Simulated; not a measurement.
# MnGa6Gd2, PBE: a self-consistent calculation at fixed positions

Program: an electronic-structure code (development build), plane waves with its own PAW datasets. The cell is strained, with displaced atoms. It was generated, and needn't be a real material.

## Input

Lengths are in Å, energies in eV and positions fractional. Keys for the starting density, mixing and convergence are left out.

```yaml
crystal:
  lattice:
    - [-0.059817, 4.353316, 4.213245]
    - [4.275799, -0.049827, 4.203255]
    - [4.250898, 4.318425, -0.024926]
  atoms:
    - { symbol: Mn, position: [0.500251, 0.506895, 0.500393] }
    - { symbol: Ga, position: [0.798167, 0.224561, 0.21693] }
    - { symbol: Ga, position: [0.211459, 0.780121, 0.222128] }
    - { symbol: Ga, position: [0.241606, 0.795573, 0.776457] }
    - { symbol: Ga, position: [0.788144, 0.221444, 0.766617] }
    - { symbol: Ga, position: [0.206992, 0.193493, 0.814996] }
    - { symbol: Ga, position: [0.790063, 0.782474, 0.22668] }
    - { symbol: Gd, position: [0.28941, 0.223351, 0.226537] }
    - { symbol: Gd, position: [0.738422, 0.743021, 0.765615] }
kpoints:
  mp_grid: { grid: [4, 4, 4], shift: [0.5, 0.0, 0.5] }
magnetization:
  spin_polarized: false
scf:
  occupations: { method: fermi_dirac }
  lower_state_search: "off"
hamiltonian:
  pseudopotentials: { kind: paw }
  xc: pbe
basis:
  ecutwfc: 420
```

## Result

- Free energy: -45250.9676 eV per cell, -5027.8853 eV per atom (its zero depends on the PAW datasets)
- Energy extrapolated to zero smearing: -45250.1198 eV per cell
- Valence electrons: 129
- k-points at the start of the run: 32
- Spin: not polarised

Electrons near each atom are the smooth valence density's integral over a sphere (radii in Å: Mn 1.40, Ga 1.40, Gd 1.40). The spheres may overlap, only waves up to 11 Å⁻¹ are summed, and the values aren't ionic charges.

| Atom | Electrons |
|---|---|
| Mn 1 | 14.66 |
| Ga 2 | 12.32 |
| Ga 3 | 12.40 |
| Ga 4 | 12.35 |
| Ga 5 | 12.25 |
| Ga 6 | 12.41 |
| Ga 7 | 12.33 |
| Gd 8 | 15.95 |
| Gd 9 | 15.98 |

Long-wave Fourier components of the smooth valence density, as its integral over the cell times exp(-iG·r), in electrons:

| h k l | d, Å | Re | Im |
|---|---|---|---|
| 1 0 0 | 4.994 | -2.65 | -0.02 |
| 0 1 0 | 4.978 | 3.93 | 0.89 |
| 0 0 1 | 4.942 | 3.82 | -0.48 |
| 1 1 1 | 4.903 | 1.49 | -0.41 |
| 1 0 1 | 4.360 | 8.22 | -3.92 |
| 0 1 1 | 4.293 | 9.31 | -3.75 |
| 1 1 0 | 4.221 | 9.72 | -6.65 |
| 1 -1 0 | 3.089 | 15.8 | -3.88 |
| 0 1 -1 | 3.038 | 17.3 | -2.76 |
| 1 1 2 | 3.029 | 15.6 | -1.04 |
| 2 1 1 | 3.027 | 16.5 | -6.69 |
| 1 0 -1 | 3.022 | 16.4 | -2.60 |
| 1 2 1 | 2.997 | 17.7 | 5.93 |
| 1 -1 1 | 2.632 | -11.9 | -1.53 |

This state isn't known to be the ground state.
